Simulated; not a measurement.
# Li4O6Tm2, PBE: a self-consistent calculation at fixed positions

Program: an electronic-structure code (development build), plane waves with its own PAW datasets. The cell is a known structure type with other elements put in, then strained and with its atoms displaced. It was generated, and needn't be a real material.

## Input

Lengths are in Å, energies in eV and positions fractional. Keys for the starting density, mixing and convergence are left out.

```yaml
crystal:
  lattice:
    - [2.89504, 4.658234, -0.086508]
    - [2.733173, -4.561287, -0.004304]
    - [2.239822, 0.082669, -5.153078]
  atoms:
    - { symbol: Li, position: [0.720292, 0.26139, 0.749862] }
    - { symbol: Li, position: [0.274803, 0.751837, 0.238339] }
    - { symbol: O, position: [0.49484, 0.986398, 0.503787] }
    - { symbol: O, position: [0.001462, 0.504705, 0.007363] }
    - { symbol: Tm, position: [0.087988, 0.908582, 0.74786] }
    - { symbol: Tm, position: [0.89979, 0.106375, 0.271476] }
    - { symbol: O, position: [0.833024, 0.678095, 0.524928] }
    - { symbol: O, position: [0.339369, 0.173524, 0.98128] }
    - { symbol: O, position: [0.167584, 0.305268, 0.486149] }
    - { symbol: O, position: [0.674038, 0.825552, 0.010376] }
    - { symbol: Li, position: [0.410198, 0.590214, 0.753594] }
    - { symbol: Li, position: [0.579311, 0.410777, 0.260486] }
kpoints:
  mp_grid: { grid: [4, 4, 4], shift: [0.5, 0.5, 0.0] }
magnetization:
  spin_polarized: false
scf:
  occupations: { method: fermi_dirac }
  lower_state_search: "off"
hamiltonian:
  pseudopotentials: { kind: paw }
  xc: pbe
basis:
  ecutwfc: 420
```

## Result

- Free energy: -30056.6086 eV per cell, -2504.7174 eV per atom (its zero depends on the PAW datasets)
- Energy extrapolated to zero smearing: -30056.2497 eV per cell
- Valence electrons: 94
- k-points at the start of the run: 32
- Spin: not polarised

Electrons near each atom are the smooth valence density's integral over a sphere (radii in Å: Li 1.40, O 0.95, Tm 1.40). The spheres may overlap, only waves up to 11 Å⁻¹ are summed, and the values aren't ionic charges.

| Atom | Electrons |
|---|---|
| Li 1 | 3.11 |
| Li 2 | 2.95 |
| O 3 | 5.72 |
| O 4 | 5.68 |
| Tm 5 | 21.29 |
| Tm 6 | 21.29 |
| O 7 | 5.60 |
| O 8 | 5.55 |
| O 9 | 5.65 |
| O 10 | 5.57 |
| Li 11 | 3.11 |
| Li 12 | 3.08 |

Long-wave Fourier components of the smooth valence density, as its integral over the cell times exp(-iG·r), in electrons:

| h k l | d, Å | Re | Im |
|---|---|---|---|
| 0 0 1 | 5.116 | -2.75 | 0.74 |
| 1 -1 0 | 4.607 | 12.5 | 0.50 |
| 1 0 0 | 4.526 | 26.5 | 1.05 |
| 0 1 0 | 4.432 | 27.2 | -0.99 |
| 1 0 1 | 4.272 | 16.0 | -0.62 |
| 0 1 1 | 4.140 | -23.1 | 2.87 |
| 1 -1 1 | 3.453 | 28.7 | 0.91 |
| 1 -1 -1 | 3.395 | -31.5 | -5.08 |
| 1 0 -1 | 2.896 | -16.7 | -1.41 |
| 0 1 -1 | 2.888 | 13.2 | 0.36 |
| 1 1 1 | 2.800 | -3.68 | 1.22 |
| 1 0 2 | 2.700 | -20.1 | 1.24 |
| 2 -1 0 | 2.664 | -5.20 | -0.59 |
| 0 1 2 | 2.652 | -13.3 | 4.21 |

This state isn't known to be the ground state.
